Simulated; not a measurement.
# SeSi12, r2SCAN: a self-consistent calculation at fixed positions

Program: an electronic-structure code (development build), plane waves with its own PAW datasets. The cell is a known structure type with other elements put in, at an estimated volume. It was generated, and needn't be a real material.

## Input

Lengths are in Å, energies in eV and positions fractional. Keys for the starting density, mixing and convergence are left out.

```yaml
crystal:
  lattice:
    - [0.0, 4.890791, 4.890791]
    - [4.890791, 0.0, 4.890791]
    - [4.890791, 4.890791, 0.0]
  atoms:
    - { symbol: Se, position: [0.0, 0.0, 0.0] }
    - { symbol: Si, position: [0.83964, 0.5, 0.5] }
    - { symbol: Si, position: [0.83964, 0.5, 0.16036] }
    - { symbol: Si, position: [0.5, 0.83964, 0.16036] }
    - { symbol: Si, position: [0.5, 0.83964, 0.5] }
    - { symbol: Si, position: [0.16036, 0.5, 0.5] }
    - { symbol: Si, position: [0.5, 0.16036, 0.5] }
    - { symbol: Si, position: [0.5, 0.16036, 0.83964] }
    - { symbol: Si, position: [0.16036, 0.5, 0.83964] }
    - { symbol: Si, position: [0.16036, 0.83964, 0.5] }
    - { symbol: Si, position: [0.5, 0.5, 0.83964] }
    - { symbol: Si, position: [0.5, 0.5, 0.16036] }
    - { symbol: Si, position: [0.83964, 0.16036, 0.5] }
kpoints:
  mp_grid: { grid: [3, 3, 3], shift: [0.0, 0.0, 0.0] }
magnetization:
  spin_polarized: false
scf:
  occupations: { method: fermi_dirac, width: 0.0281 }
  lower_state_search: "off"
hamiltonian:
  pseudopotentials: { kind: paw }
  xc: r2scan
basis:
  ecutwfc: 500
```

## Result

- Free energy: -13136.0885 eV per cell, -1010.4683 eV per atom (its zero depends on the PAW datasets)
- Energy extrapolated to zero smearing: -13136.0695 eV per cell
- Valence electrons: 64
- k-points at the start of the run: 4
- Spin: not polarised

Electrons near each atom are the smooth valence density's integral over a sphere (radii in Å: Se 1.40, Si 1.40). The spheres may overlap, only waves up to 11 Å⁻¹ are summed, and the values aren't ionic charges.

| Atom | Electrons |
|---|---|
| Se 1 | 14.71 |
| Si 2 | 3.81 |
| Si 3 | 3.81 |
| Si 4 | 3.81 |
| Si 5 | 3.81 |
| Si 6 | 3.81 |
| Si 7 | 3.81 |
| Si 8 | 3.81 |
| Si 9 | 3.81 |
| Si 10 | 3.81 |
| Si 11 | 3.81 |
| Si 12 | 3.81 |
| Si 13 | 3.81 |

Long-wave Fourier components of the smooth valence density, as its integral over the cell times exp(-iG·r), in electrons:

| h k l | d, Å | Re | Im |
|---|---|---|---|
| 0 0 1 | 5.647 | 6.53 | 0.00 |
| 0 1 0 | 5.647 | 6.53 | 0.00 |
| 1 0 0 | 5.647 | 6.53 | 0.00 |
| 1 1 1 | 5.647 | 6.53 | 0.00 |
| 0 1 1 | 4.891 | 13.1 | 0.00 |
| 1 0 1 | 4.891 | 13.1 | 0.00 |
| 1 1 0 | 4.891 | 13.1 | 0.00 |
| 0 1 -1 | 3.458 | 7.05 | 0.00 |
| 1 0 -1 | 3.458 | 7.05 | 0.00 |
| 1 1 2 | 3.458 | 7.05 | 0.00 |
| 1 2 1 | 3.458 | 7.05 | 0.00 |
| 1 -1 0 | 3.458 | 7.05 | 0.00 |
| 2 1 1 | 3.458 | 7.05 | 0.00 |
| 0 1 2 | 2.949 | 13.7 | 0.00 |

This state isn't known to be the ground state.
